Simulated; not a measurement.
# Ta2I6Nb2, PBE: a self-consistent calculation at fixed positions

Program: an electronic-structure code (development build), plane waves with its own PAW datasets. The cell is a known structure type with other elements put in, then strained and with its atoms displaced. It was generated, and needn't be a real material.

## Input

Lengths are in Å, energies in eV and positions fractional. Keys for the starting density, mixing and convergence are left out.

```yaml
crystal:
  lattice:
    - [3.879182, 6.658398, 0.062918]
    - [-3.875216, 6.656108, 0.028114]
    - [0.02902, 0.043823, 6.723049]
  atoms:
    - { symbol: Ta, position: [0.331691, 0.364958, 0.226929] }
    - { symbol: Ta, position: [0.659573, 0.66864, 0.757565] }
    - { symbol: I, position: [0.214732, 0.684209, 0.682475] }
    - { symbol: I, position: [0.340531, 0.806521, 0.262473] }
    - { symbol: I, position: [0.125942, 0.225606, 0.757682] }
    - { symbol: I, position: [0.82912, 0.339062, 0.256504] }
    - { symbol: I, position: [0.665034, 0.210475, 0.766216] }
    - { symbol: I, position: [0.755706, 0.874202, 0.208085] }
    - { symbol: Nb, position: [0.023286, 0.959684, 0.033537] }
    - { symbol: Nb, position: [0.00101, 0.011342, 0.52148] }
kpoints:
  mp_grid: { grid: [3, 3, 3], shift: [0.5, 0.5, 0.5] }
magnetization:
  spin_polarized: false
scf:
  occupations: { method: fermi_dirac }
  lower_state_search: "off"
hamiltonian:
  pseudopotentials: { kind: paw }
  xc: pbe
basis:
  ecutwfc: 420
```

## Result

- Free energy: -74033.4624 eV per cell, -7403.3462 eV per atom (its zero depends on the PAW datasets)
- Energy extrapolated to zero smearing: -74033.0465 eV per cell
- Valence electrons: 154
- k-points at the start of the run: 14
- Spin: not polarised

Electrons near each atom are the smooth valence density's integral over a sphere (radii in Å: Ta 1.40, I 1.40, Nb 1.40). The spheres may overlap, only waves up to 11 Å⁻¹ are summed, and the values aren't ionic charges.

| Atom | Electrons |
|---|---|
| Ta 1 | 10.60 |
| Ta 2 | 10.61 |
| I 3 | 15.19 |
| I 4 | 15.15 |
| I 5 | 15.06 |
| I 6 | 15.08 |
| I 7 | 15.08 |
| I 8 | 15.06 |
| Nb 9 | 11.21 |
| Nb 10 | 11.41 |

Long-wave Fourier components of the smooth valence density, as its integral over the cell times exp(-iG·r), in electrons:

| h k l | d, Å | Re | Im |
|---|---|---|---|
| 0 0 1 | 6.722 | 0.14 | -1.59 |
| 1 0 0 | 6.702 | 16.7 | 1.18 |
| 0 1 0 | 6.699 | 17.1 | -0.34 |
| 1 1 0 | 6.657 | 33.3 | -5.68 |
| 1 0 1 | 4.781 | 4.93 | 12.4 |
| 1 1 1 | 4.762 | -9.35 | 7.15 |
| 0 1 -1 | 4.747 | -7.37 | 2.71 |
| 0 1 1 | 4.743 | 14.3 | -7.92 |
| 1 0 -1 | 4.713 | -9.31 | 3.46 |
| 1 1 -1 | 4.699 | -6.58 | 0.25 |
| 1 -1 0 | 3.877 | 3.78 | 15.4 |
| 2 1 0 | 3.853 | 9.53 | -17.2 |
| 1 2 0 | 3.851 | 8.66 | 8.62 |
| 1 -1 1 | 3.371 | 11.8 | 0.10 |

This state isn't known to be the ground state.
